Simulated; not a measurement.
# Sb2Mn2Yb, PBE: a self-consistent calculation at fixed positions

Program: an electronic-structure code (development build), plane waves with its own PAW datasets. The cell is a known structure type with other elements put in, then strained and with its atoms displaced. It was generated, and needn't be a real material.

## Input

Lengths are in Å, energies in eV and positions fractional. Keys for the starting density, mixing and convergence are left out.

```yaml
crystal:
  lattice:
    - [2.229077, 3.916433, -0.1035]
    - [-2.386713, 4.007444, -0.028876]
    - [-0.122972, -0.125944, 6.724722]
  atoms:
    - { symbol: Sb, position: [0.344702, 0.331606, 0.261651] }
    - { symbol: Sb, position: [0.664975, 0.684628, 0.742089] }
    - { symbol: Mn, position: [0.336498, 0.311742, 0.617521] }
    - { symbol: Mn, position: [0.687397, 0.666041, 0.385732] }
    - { symbol: Yb, position: [0.993385, 0.003696, 0.006993] }
kpoints:
  mp_grid: { grid: [5, 5, 3], shift: [0.5, 0.0, 0.5] }
magnetization:
  spin_polarized: false
scf:
  occupations: { method: fermi_dirac }
  lower_state_search: "off"
hamiltonian:
  pseudopotentials: { kind: paw }
  xc: pbe
basis:
  ecutwfc: 420
```

## Result

- Free energy: -34560.1814 eV per cell, -6912.0363 eV per atom (its zero depends on the PAW datasets)
- Energy extrapolated to zero smearing: -34559.9820 eV per cell
- Valence electrons: 84
- k-points at the start of the run: 38
- Spin: not polarised

Electrons near each atom are the smooth valence density's integral over a sphere (radii in Å: Sb 1.40, Mn 1.40, Yb 1.40). The spheres may overlap, only waves up to 11 Å⁻¹ are summed, and the values aren't ionic charges.

| Atom | Electrons |
|---|---|
| Sb 1 | 13.32 |
| Sb 2 | 13.30 |
| Mn 3 | 14.34 |
| Mn 4 | 14.34 |
| Yb 5 | 21.98 |

Long-wave Fourier components of the smooth valence density, as its integral over the cell times exp(-iG·r), in electrons:

| h k l | d, Å | Re | Im |
|---|---|---|---|
| 0 0 1 | 6.719 | -0.49 | -0.73 |
| 0 1 0 | 4.056 | -1.44 | -0.69 |
| 1 1 0 | 3.958 | -6.78 | 1.34 |
| 1 0 0 | 3.916 | -3.52 | 1.95 |
| 0 1 1 | 3.492 | 21.4 | 1.15 |
| 1 1 -1 | 3.466 | 23.5 | 2.36 |
| 1 0 -1 | 3.456 | 29.2 | 1.57 |
| 0 1 -1 | 3.453 | 29.9 | -0.84 |
| 0 0 2 | 3.359 | 0.81 | -1.14 |
| 1 1 1 | 3.357 | 32.7 | -2.01 |
| 1 0 1 | 3.314 | 22.1 | -1.12 |
| 1 0 -2 | 2.612 | 37.3 | 1.02 |
| 1 1 -2 | 2.608 | 8.37 | 0.79 |
| 0 1 2 | 2.603 | 5.83 | -3.19 |

This state isn't known to be the ground state.
